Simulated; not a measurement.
# F6KVCs, PBE: a self-consistent calculation at fixed positions

Program: an electronic-structure code (development build), plane waves with its own PAW datasets. The cell is a crystal's, with a point defect. It was generated, and needn't be a real material.

## Input

Lengths are in Å, energies in eV and positions fractional. Keys for the starting density, mixing and convergence are left out.

```yaml
crystal:
  lattice:
    - [0.069521, 4.70815, 4.730985]
    - [4.554795, 0.126975, 4.673531]
    - [4.630468, 4.726369, 0.051302]
  atoms:
    - { symbol: F, position: [0.77846, 0.222652, 0.214856] }
    - { symbol: F, position: [0.215047, 0.784606, 0.214032] }
    - { symbol: F, position: [0.211559, 0.78515, 0.78467] }
    - { symbol: F, position: [0.785324, 0.21475, 0.782029] }
    - { symbol: F, position: [0.212442, 0.221981, 0.787799] }
    - { symbol: F, position: [0.780411, 0.782959, 0.218248] }
    - { symbol: K, position: [0.50543, 0.496612, 0.492247] }
    - { symbol: V, position: [0.001471, 0.993421, 0.000106], spin: 2.0 }
    - { symbol: Cs, position: [0.251696, 0.242567, 0.251152] }
kpoints:
  mp_grid: { grid: [4, 4, 4], shift: [0.5, 0.5, 0.5] }
magnetization:
  spin_polarized: true
scf:
  occupations: { method: fermi_dirac, width: 0.0276 }
hamiltonian:
  pseudopotentials: { kind: paw }
  xc: pbe
total_charge: -1
basis:
  ecutwfc: 420
```

## Result

- Free energy: -14977.4934 eV per cell, -1664.1659 eV per atom (its zero depends on the PAW datasets)
- Energy extrapolated to zero smearing: -14977.4931 eV per cell
- Valence electrons: 74
- k-points at the start of the run: 32
- Spin: collinear
- Total spin moment of the cell: about 2.0 μB

Electrons near each atom are the smooth valence density's integral over a sphere (radii in Å: F 0.96, K 1.40, V 1.40, Cs 1.40). The spheres may overlap, only waves up to 11 Å⁻¹ are summed, and the values aren't ionic charges. The spin moments are the program's own, from other spheres that don't overlap.

| Atom | Electrons | Spin moment, μB |
|---|---|---|
| F 1 | 6.70 | 0.00 |
| F 2 | 6.70 | 0.01 |
| F 3 | 6.71 | 0.01 |
| F 4 | 6.70 | 0.01 |
| F 5 | 6.69 | 0.01 |
| F 6 | 6.70 | 0.01 |
| K 7 | 7.88 | 0.00 |
| V 8 | 12.51 | 1.51 |
| Cs 9 | 6.71 | 0.00 |

Long-wave Fourier components of the smooth valence density, as its integral over the cell times exp(-iG·r), in electrons:

| h k l | d, Å | Re | Im |
|---|---|---|---|
| 1 1 1 | 5.439 | 11.5 | 6.19 |
| 0 0 1 | 5.362 | 12.2 | -6.42 |
| 1 0 0 | 5.330 | 12.0 | -5.71 |
| 0 1 0 | 5.244 | 11.8 | -5.79 |
| 1 1 0 | 4.676 | 25.5 | 0.06 |
| 1 0 1 | 4.651 | 25.7 | 0.44 |
| 0 1 1 | 4.556 | 25.5 | 0.67 |
| 2 1 1 | 3.337 | 8.25 | 0.50 |
| 1 1 2 | 3.307 | 8.24 | 0.07 |
| 1 0 -1 | 3.266 | 8.10 | -1.44 |
| 1 2 1 | 3.260 | 7.74 | 1.86 |
| 0 1 -1 | 3.260 | 7.94 | 0.18 |
| 1 -1 0 | 3.205 | 7.84 | -1.05 |
| 2 1 2 | 2.843 | 0.87 | -2.86 |

This state isn't known to be the ground state.
